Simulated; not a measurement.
# Ca4C8, r2SCAN: a self-consistent calculation at fixed positions

Program: an electronic-structure code (development build), plane waves with its own PAW datasets. The cell is a slab in vacuum. It was generated, and needn't be a real material.

## Input

Lengths are in Å, energies in eV and positions fractional. Keys for the starting density, mixing and convergence are left out.

```yaml
crystal:
  lattice:
    - [5.723329, 0.0, 0.0]
    - [0.561573, 7.976424, 0.0]
    - [0.0, 0.0, 20.58888984]
  atoms:
    - { symbol: Ca, position: [0.223014, 0.68786, 0.58471937] }
    - { symbol: Ca, position: [0.753102, 0.946765, 0.47881434] }
    - { symbol: Ca, position: [0.222618, 0.20767, 0.58317681] }
    - { symbol: Ca, position: [0.736489, 0.458514, 0.48261503] }
    - { symbol: C, position: [0.886985, 0.339919, 0.57344533] }
    - { symbol: C, position: [0.088552, 0.443042, 0.53904731] }
    - { symbol: C, position: [0.865684, 0.57485, 0.58194797] }
    - { symbol: C, position: [0.122332, 0.937478, 0.41284402] }
    - { symbol: C, position: [0.574955, 0.04533, 0.5752035] }
    - { symbol: C, position: [0.389893, 0.453015, 0.41678772] }
    - { symbol: C, position: [0.576212, 0.853121, 0.58715598] }
    - { symbol: C, position: [0.369573, 0.93997, 0.54306861] }
kpoints:
  mp_grid: { grid: [3, 3, 1], shift: [0.5, 0.5, 0.0] }
magnetization:
  spin_polarized: false
scf:
  occupations: { method: methfessel_paxton, width: 0.019 }
  lower_state_search: "off"
hamiltonian:
  pseudopotentials: { kind: paw }
  xc: r2scan
efield:
  axis: 3
  dipole_correction: true
  amplitude: -0.119
basis:
  ecutwfc: 500
```

## Result

- Free energy: -9271.5576 eV per cell, -772.6298 eV per atom (its zero depends on the PAW datasets)
- Energy extrapolated to zero smearing: -9271.5574 eV per cell
- Valence electrons: 72
- k-points at the start of the run: 5
- Spin: not polarised

Electrons near each atom are the smooth valence density's integral over a sphere (radii in Å: Ca 1.40, C 1.06). The spheres may overlap, only waves up to 11 Å⁻¹ are summed, and the values aren't ionic charges.

| Atom | Electrons |
|---|---|
| Ca 1 | 8.62 |
| Ca 2 | 8.46 |
| Ca 3 | 8.85 |
| Ca 4 | 8.70 |
| C 5 | 3.72 |
| C 6 | 3.81 |
| C 7 | 3.49 |
| C 8 | 3.01 |
| C 9 | 3.91 |
| C 10 | 3.03 |
| C 11 | 3.84 |
| C 12 | 3.87 |

Long-wave Fourier components of the smooth valence density, as its integral over the cell times exp(-iG·r), in electrons:

| h k l | d, Å | Re | Im |
|---|---|---|---|
| 0 0 1 | 20.589 | -64.8 | 13.0 |
| 0 0 2 | 10.294 | 45.9 | -21.8 |
| 0 1 0 | 7.976 | -0.98 | 1.16 |
| 0 1 1 | 7.438 | 0.82 | -1.23 |
| 0 1 -1 | 7.438 | 1.10 | -0.42 |
| 0 0 3 | 6.863 | -21.8 | 23.8 |
| 0 1 2 | 6.305 | -0.89 | 0.66 |
| 0 1 -2 | 6.305 | -0.89 | -0.63 |
| 1 0 0 | 5.709 | 1.42 | -0.85 |
| 1 0 1 | 5.502 | 2.88 | -0.01 |
| 1 0 -1 | 5.502 | -5.39 | -1.69 |
| 0 1 3 | 5.202 | 1.29 | 0.15 |
| 0 1 -3 | 5.202 | 0.32 | 1.45 |
| 0 0 4 | 5.147 | -0.09 | -18.9 |

This state isn't known to be the ground state.
